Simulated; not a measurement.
# Rb4Sc4S8, a composed functional: a self-consistent calculation at fixed positions

Program: an electronic-structure code (development build), plane waves with its own PAW datasets. The cell is a slab in vacuum. It was generated, and needn't be a real material.

## Input

Lengths are in Å, energies in eV and positions fractional. Keys for the starting density, mixing and convergence are left out.

```yaml
crystal:
  lattice:
    - [7.820052, 0.0, 0.0]
    - [-1.044719, -3.51031, 0.0]
    - [0.0, 0.0, 21.075939]
  atoms:
    - { symbol: Rb, position: [0.952078, 0.310675, 0.104954] }
    - { symbol: Rb, position: [0.890923, 0.846489, 0.268692] }
    - { symbol: Rb, position: [0.829149, 0.34245, 0.428769] }
    - { symbol: Rb, position: [0.821956, 0.874546, 0.600623] }
    - { symbol: Sc, position: [0.495882, 0.571913, 0.035404] }
    - { symbol: Sc, position: [0.425157, 0.080566, 0.182002] }
    - { symbol: Sc, position: [0.38851, 0.626725, 0.35443] }
    - { symbol: Sc, position: [0.334521, 0.149252, 0.505289] }
    - { symbol: S, position: [0.639772, 0.677715, 0.139007] }
    - { symbol: S, position: [0.578056, 0.224142, 0.305826] }
    - { symbol: S, position: [0.503423, 0.640452, 0.452087] }
    - { symbol: S, position: [0.486393, 0.226942, 0.632021] }
    - { symbol: S, position: [0.305916, 0.974778, 0.068922] }
    - { symbol: S, position: [0.226778, 0.525882, 0.24363] }
    - { symbol: S, position: [0.180004, 0.998621, 0.391767] }
    - { symbol: S, position: [0.108497, 0.491183, 0.539774] }
kpoints:
  mp_grid: { grid: [3, 5, 1], shift: [0.5, 0.5, 0.0] }
magnetization:
  spin_polarized: false
scf:
  occupations: { method: fermi_dirac }
  lower_state_search: "off"
hamiltonian:
  pseudopotentials: { kind: paw }
  xc: { exchange: r2scan, correlation: pbe }
basis:
  ecutwfc: 500
```

## Result

- Free energy: -28943.3916 eV per cell, -1808.9620 eV per atom (its zero depends on the PAW datasets)
- Energy extrapolated to zero smearing: -28943.2692 eV per cell
- Valence electrons: 128
- k-points at the start of the run: 8
- Spin: not polarised

Electrons near each atom are the smooth valence density's integral over a sphere (radii in Å: Rb 1.40, Sc 1.40, S 1.32). The spheres may overlap, only waves up to 11 Å⁻¹ are summed, and the values aren't ionic charges.

| Atom | Electrons |
|---|---|
| Rb 1 | 7.51 |
| Rb 2 | 7.53 |
| Rb 3 | 7.53 |
| Rb 4 | 7.51 |
| Sc 5 | 9.56 |
| Sc 6 | 9.42 |
| Sc 7 | 9.80 |
| Sc 8 | 9.60 |
| S 9 | 5.52 |
| S 10 | 5.48 |
| S 11 | 5.72 |
| S 12 | 5.02 |
| S 13 | 5.54 |
| S 14 | 5.39 |
| S 15 | 5.46 |
| S 16 | 5.36 |

Long-wave Fourier components of the smooth valence density, as its integral over the cell times exp(-iG·r), in electrons:

| h k l | d, Å | Re | Im |
|---|---|---|---|
| 0 0 1 | 21.076 | -24.3 | -51.3 |
| 0 0 2 | 10.538 | 14.8 | -16.7 |
| 1 0 0 | 7.495 | -24.1 | -11.0 |
| 1 0 1 | 7.062 | -11.2 | 14.1 |
| 1 0 -1 | 7.062 | 3.55 | -5.76 |
| 0 0 3 | 7.025 | -1.72 | -7.88 |
| 1 0 2 | 6.108 | 0.95 | -3.95 |
| 1 0 -2 | 6.108 | -8.68 | -8.04 |
| 0 0 4 | 5.269 | -5.94 | -11.1 |
| 1 0 3 | 5.126 | -8.92 | 12.6 |
| 1 0 -3 | 5.126 | -2.86 | -2.22 |
| 1 0 4 | 4.311 | -3.38 | -12.5 |
| 1 0 -4 | 4.311 | 1.64 | -6.27 |
| 0 0 5 | 4.215 | 1.57 | -7.93 |

This state isn't known to be the ground state.
